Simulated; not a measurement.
# Pr2S5Rb, a composed functional: a self-consistent calculation at fixed positions

Program: an electronic-structure code (development build), plane waves with its own PAW datasets. The cell is a crystal's, with a point defect. It was generated, and needn't be a real material.

## Input

Lengths are in Å, energies in eV and positions fractional. Keys for the starting density, mixing and convergence are left out.

```yaml
crystal:
  lattice:
    - [6.286294, 3.669188, 0.134121]
    - [-2.096302, 3.670696, -0.079661]
    - [2.288709, 1.168328, 7.698175]
  atoms:
    - { symbol: Pr, position: [0.014044, 0.491156, 0.502016] }
    - { symbol: Pr, position: [0.486747, 0.999068, 0.498529] }
    - { symbol: S, position: [0.290316, 0.516159, 0.693745] }
    - { symbol: S, position: [0.784151, 0.009605, 0.694984] }
    - { symbol: S, position: [0.249438, 0.040404, 0.283271] }
    - { symbol: S, position: [0.715048, 0.493878, 0.306079] }
    - { symbol: S, position: [0.014198, 0.021594, 0.999299] }
    - { symbol: Rb, position: [0.492677, 0.469688, 0.991765] }
kpoints:
  mp_grid: { grid: [3, 4, 3], shift: [0.5, 0.0, 0.0] }
magnetization:
  spin_polarized: false
scf:
  occupations: { method: fermi_dirac }
  lower_state_search: "off"
hamiltonian:
  pseudopotentials: { kind: paw }
  xc: { exchange: pbe, correlation: lyp }
total_charge: -1
basis:
  ecutwfc: 420
```

## Result

- Free energy: -21642.4934 eV per cell, -2705.3117 eV per atom (its zero depends on the PAW datasets)
- Energy extrapolated to zero smearing: -21642.0044 eV per cell
- Valence electrons: 66
- k-points at the start of the run: 19
- Spin: not polarised

Electrons near each atom are the smooth valence density's integral over a sphere (radii in Å: Pr 1.40, S 1.32, Rb 1.40). The spheres may overlap, only waves up to 11 Å⁻¹ are summed, and the values aren't ionic charges.

| Atom | Electrons |
|---|---|
| Pr 1 | 10.39 |
| Pr 2 | 10.45 |
| S 3 | 5.38 |
| S 4 | 5.35 |
| S 5 | 5.38 |
| S 6 | 5.30 |
| S 7 | 4.96 |
| Rb 8 | 7.49 |

Long-wave Fourier components of the smooth valence density, as its integral over the cell times exp(-iG·r), in electrons:

| h k l | d, Å | Re | Im |
|---|---|---|---|
| 0 0 1 | 7.646 | -15.6 | 0.23 |
| 1 0 0 | 6.862 | -3.51 | -2.68 |
| 1 0 1 | 6.248 | -1.88 | 1.07 |
| 1 0 -1 | 4.425 | -0.92 | -0.37 |
| 0 1 0 | 4.225 | -1.79 | -3.11 |
| 1 0 2 | 3.947 | -1.76 | -2.64 |
| 0 0 2 | 3.823 | 12.1 | -0.33 |
| 0 1 -1 | 3.759 | 0.03 | -0.47 |
| 0 1 1 | 3.640 | -2.15 | -1.31 |
| 1 1 0 | 3.632 | -3.40 | -0.08 |
| 2 0 1 | 3.613 | -5.75 | 0.17 |
| 1 -1 0 | 3.564 | -2.59 | -0.01 |
| 1 -1 1 | 3.519 | 8.26 | -1.73 |
| 1 1 1 | 3.481 | 8.24 | 2.67 |

This state isn't known to be the ground state.
